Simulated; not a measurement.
# B4F4H4Hg4, r2SCAN: a self-consistent calculation at fixed positions

Program: an electronic-structure code (development build), plane waves with its own PAW datasets. The cell is a known structure type with other elements put in, at an estimated volume. It was generated, and needn't be a real material.

## Input

Lengths are in Å, energies in eV and positions fractional. Keys for the starting density, mixing and convergence are left out.

```yaml
crystal:
  lattice:
    - [4.926625, 0.0, 0.0]
    - [0.0, 5.876612, 0.0]
    - [0.0, 0.0, 6.806744]
  atoms:
    - { symbol: B, position: [0.5348, 0.0965, 0.1222] }
    - { symbol: B, position: [0.9652, 0.9035, 0.6222] }
    - { symbol: B, position: [0.0348, 0.4035, 0.8778] }
    - { symbol: B, position: [0.4652, 0.5965, 0.3778] }
    - { symbol: F, position: [0.4099, 0.1076, 0.6233] }
    - { symbol: F, position: [0.0901, 0.8924, 0.1233] }
    - { symbol: F, position: [0.9099, 0.3924, 0.3767] }
    - { symbol: F, position: [0.5901, 0.6076, 0.8767] }
    - { symbol: H, position: [0.3565, 0.0076, 0.1305] }
    - { symbol: H, position: [0.1435, 0.9924, 0.6305] }
    - { symbol: H, position: [0.8565, 0.4924, 0.8695] }
    - { symbol: H, position: [0.6435, 0.5076, 0.3695] }
    - { symbol: Hg, position: [0.2459, 0.5066, 0.6159] }
    - { symbol: Hg, position: [0.2541, 0.4934, 0.1159] }
    - { symbol: Hg, position: [0.7459, 0.9934, 0.3841] }
    - { symbol: Hg, position: [0.7541, 0.0066, 0.8841] }
kpoints:
  mp_grid: { grid: [4, 3, 3], shift: [0.0, 0.5, 0.0] }
magnetization:
  spin_polarized: false
scf:
  occupations: { method: gaussian, width: 0.2279 }
  lower_state_search: "off"
hamiltonian:
  pseudopotentials: { kind: paw }
  xc: r2scan
basis:
  ecutwfc: 500
```

## Result

- Free energy: -59220.0554 eV per cell, -3701.2535 eV per atom (its zero depends on the PAW datasets)
- Energy extrapolated to zero smearing: -59219.9977 eV per cell
- Valence electrons: 124
- k-points at the start of the run: 12
- Spin: not polarised

Electrons near each atom are the smooth valence density's integral over a sphere (radii in Å: B 1.15, F 0.96, H 0.66, Hg 1.40). The spheres may overlap, only waves up to 11 Å⁻¹ are summed, and the values aren't ionic charges.

| Atom | Electrons |
|---|---|
| B 1 | 3.14 |
| B 2 | 3.14 |
| B 3 | 3.14 |
| B 4 | 3.14 |
| F 5 | 6.69 |
| F 6 | 6.69 |
| F 7 | 6.69 |
| F 8 | 6.69 |
| H 9 | 0.96 |
| H 10 | 0.96 |
| H 11 | 0.96 |
| H 12 | 0.96 |
| Hg 13 | 18.78 |
| Hg 14 | 18.78 |
| Hg 15 | 18.78 |
| Hg 16 | 18.78 |

Long-wave Fourier components of the smooth valence density, as its integral over the cell times exp(-iG·r), in electrons:

| h k l | d, Å | Re | Im |
|---|---|---|---|
| 0 1 1 | 4.448 | 0.00 | 5.76 |
| 0 1 -1 | 4.448 | 0.00 | 5.76 |
| 1 0 1 | 3.991 | 0.00 | -7.16 |
| 1 0 -1 | 3.991 | 0.00 | 7.16 |
| 1 1 0 | 3.775 | 0.00 | 47.0 |
| 1 -1 0 | 3.775 | 0.00 | 47.0 |
| 0 0 2 | 3.403 | 6.79 | 0.00 |
| 1 1 1 | 3.302 | 7.15 | -4.31 |
| 1 1 -1 | 3.302 | 7.15 | 4.31 |
| 1 -1 1 | 3.302 | 7.15 | 4.31 |
| 1 -1 -1 | 3.302 | 7.15 | -4.31 |
| 0 1 2 | 2.945 | 0.00 | 24.7 |
| 0 1 -2 | 2.945 | 0.00 | -24.7 |
| 0 2 0 | 2.938 | 58.4 | 0.00 |

This state isn't known to be the ground state.
